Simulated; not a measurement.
# Yb3SnO, PBE: a self-consistent calculation at fixed positions

Program: an electronic-structure code (development build), plane waves with its own PAW datasets. The cell is disordered. It was generated, and needn't be a real material.

## Input

Lengths are in Å, energies in eV and positions fractional. Keys for the starting density, mixing and convergence are left out.

```yaml
crystal:
  lattice:
    - [5.000593, -0.186617, -1.049104]
    - [-1.05783, 4.791184, -0.634776]
    - [0.110145, 0.137047, 4.752834]
  atoms:
    - { symbol: Yb, position: [0.89044, 0.767019, 0.5094] }
    - { symbol: Yb, position: [0.346463, 0.550391, 0.910147] }
    - { symbol: Yb, position: [0.755833, 0.153168, 0.015018] }
    - { symbol: Sn, position: [0.297357, 0.20653, 0.36295] }
    - { symbol: O, position: [0.387814, 0.79947, 0.398954] }
kpoints:
  mp_grid: { grid: [4, 4, 4], shift: [0.5, 0.5, 0.0] }
magnetization:
  spin_polarized: false
scf:
  occupations: { method: gaussian, width: 0.2158 }
  lower_state_search: "off"
hamiltonian:
  pseudopotentials: { kind: paw }
  xc: pbe
basis:
  ecutwfc: 420
```

## Result

- Free energy: -47977.1331 eV per cell, -9595.4266 eV per atom (its zero depends on the PAW datasets)
- Energy extrapolated to zero smearing: -47977.0931 eV per cell
- Valence electrons: 92
- k-points at the start of the run: 32
- Spin: not polarised

Electrons near each atom are the smooth valence density's integral over a sphere (radii in Å: Yb 1.40, Sn 1.40, O 0.95). The spheres may overlap, only waves up to 11 Å⁻¹ are summed, and the values aren't ionic charges.

| Atom | Electrons |
|---|---|
| Yb 1 | 22.09 |
| Yb 2 | 22.19 |
| Yb 3 | 22.17 |
| Sn 4 | 12.49 |
| O 5 | 5.57 |

Long-wave Fourier components of the smooth valence density, as its integral over the cell times exp(-iG·r), in electrons:

| h k l | d, Å | Re | Im |
|---|---|---|---|
| 1 0 0 | 4.876 | -2.48 | 2.36 |
| 0 1 0 | 4.773 | -0.95 | 4.18 |
| 0 0 1 | 4.621 | 5.51 | -1.45 |
| 1 -1 0 | 3.920 | 8.04 | 13.3 |
| 1 0 -1 | 3.779 | -17.7 | 2.96 |
| 0 1 -1 | 3.604 | 0.53 | -12.9 |
| 0 1 1 | 3.094 | -16.9 | -35.9 |
| 1 -1 -1 | 3.060 | -13.7 | 34.5 |
| 1 1 0 | 3.059 | 11.6 | 28.9 |
| 1 0 1 | 3.046 | -15.3 | 1.47 |
| 1 -1 1 | 2.923 | -30.3 | 36.4 |
| 1 1 -1 | 2.874 | 44.0 | -3.32 |
| 2 0 0 | 2.438 | -21.4 | 35.9 |
| 2 -1 0 | 2.422 | 13.0 | -27.1 |

This state isn't known to be the ground state.
